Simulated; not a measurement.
# SbZrF6, r2SCAN: a self-consistent calculation at fixed positions

Program: an electronic-structure code (development build), plane waves with its own PAW datasets. The cell is a known structure type with other elements put in, then strained and with its atoms displaced. It was generated, and needn't be a real material.

## Input

Lengths are in Å, energies in eV and positions fractional. Keys for the starting density, mixing and convergence are left out.

```yaml
crystal:
  lattice:
    - [-0.093762, 4.075827, 4.070259]
    - [3.981161, -0.025127, 4.001623]
    - [4.043053, 4.069083, -0.087019]
  atoms:
    - { symbol: Sb, position: [0.988609, 0.995419, 0.018709] }
    - { symbol: Zr, position: [0.484607, 0.502679, 0.517316] }
    - { symbol: F, position: [0.777743, 0.225541, 0.223199] }
    - { symbol: F, position: [0.231045, 0.753304, 0.22706] }
    - { symbol: F, position: [0.230203, 0.77932, 0.764638] }
    - { symbol: F, position: [0.76863, 0.227456, 0.759048] }
    - { symbol: F, position: [0.230786, 0.228143, 0.778502] }
    - { symbol: F, position: [0.764174, 0.791272, 0.206434] }
kpoints:
  mp_grid: { grid: [4, 4, 4], shift: [0.5, 0.0, 0.5] }
magnetization:
  spin_polarized: false
scf:
  occupations: { method: gaussian, width: 0.0872 }
  lower_state_search: "off"
hamiltonian:
  pseudopotentials: { kind: paw }
  xc: r2scan
basis:
  ecutwfc: 500
```

## Result

- Free energy: -15551.6629 eV per cell, -1943.9579 eV per atom (its zero depends on the PAW datasets)
- Energy extrapolated to zero smearing: -15551.6329 eV per cell
- Valence electrons: 69
- k-points at the start of the run: 32
- Spin: not polarised

Electrons near each atom are the smooth valence density's integral over a sphere (radii in Å: Sb 1.40, Zr 1.40, F 0.96). The spheres may overlap, only waves up to 11 Å⁻¹ are summed, and the values aren't ionic charges.

| Atom | Electrons |
|---|---|
| Sb 1 | 15.09 |
| Zr 2 | 9.97 |
| F 3 | 6.90 |
| F 4 | 6.86 |
| F 5 | 6.84 |
| F 6 | 6.82 |
| F 7 | 6.83 |
| F 8 | 6.91 |

Long-wave Fourier components of the smooth valence density, as its integral over the cell times exp(-iG·r), in electrons:

| h k l | d, Å | Re | Im |
|---|---|---|---|
| 1 0 0 | 4.770 | 7.73 | -0.06 |
| 0 0 1 | 4.759 | 8.77 | -0.08 |
| 0 1 0 | 4.663 | 8.65 | 0.29 |
| 1 1 1 | 4.625 | 7.62 | 0.22 |
| 1 0 1 | 4.085 | 30.9 | -0.17 |
| 1 1 0 | 4.077 | 31.1 | 2.43 |
| 0 1 1 | 4.057 | 31.0 | -1.02 |
| 1 0 -1 | 2.932 | 4.30 | 3.32 |
| 0 1 -1 | 2.893 | 4.52 | 2.07 |
| 1 -1 0 | 2.890 | 4.14 | 2.58 |
| 2 1 1 | 2.879 | 3.91 | -0.75 |
| 1 1 2 | 2.867 | 3.90 | -3.32 |
| 1 2 1 | 2.822 | 3.99 | 2.36 |
| 1 1 -1 | 2.486 | -0.51 | 1.10 |

This state isn't known to be the ground state.
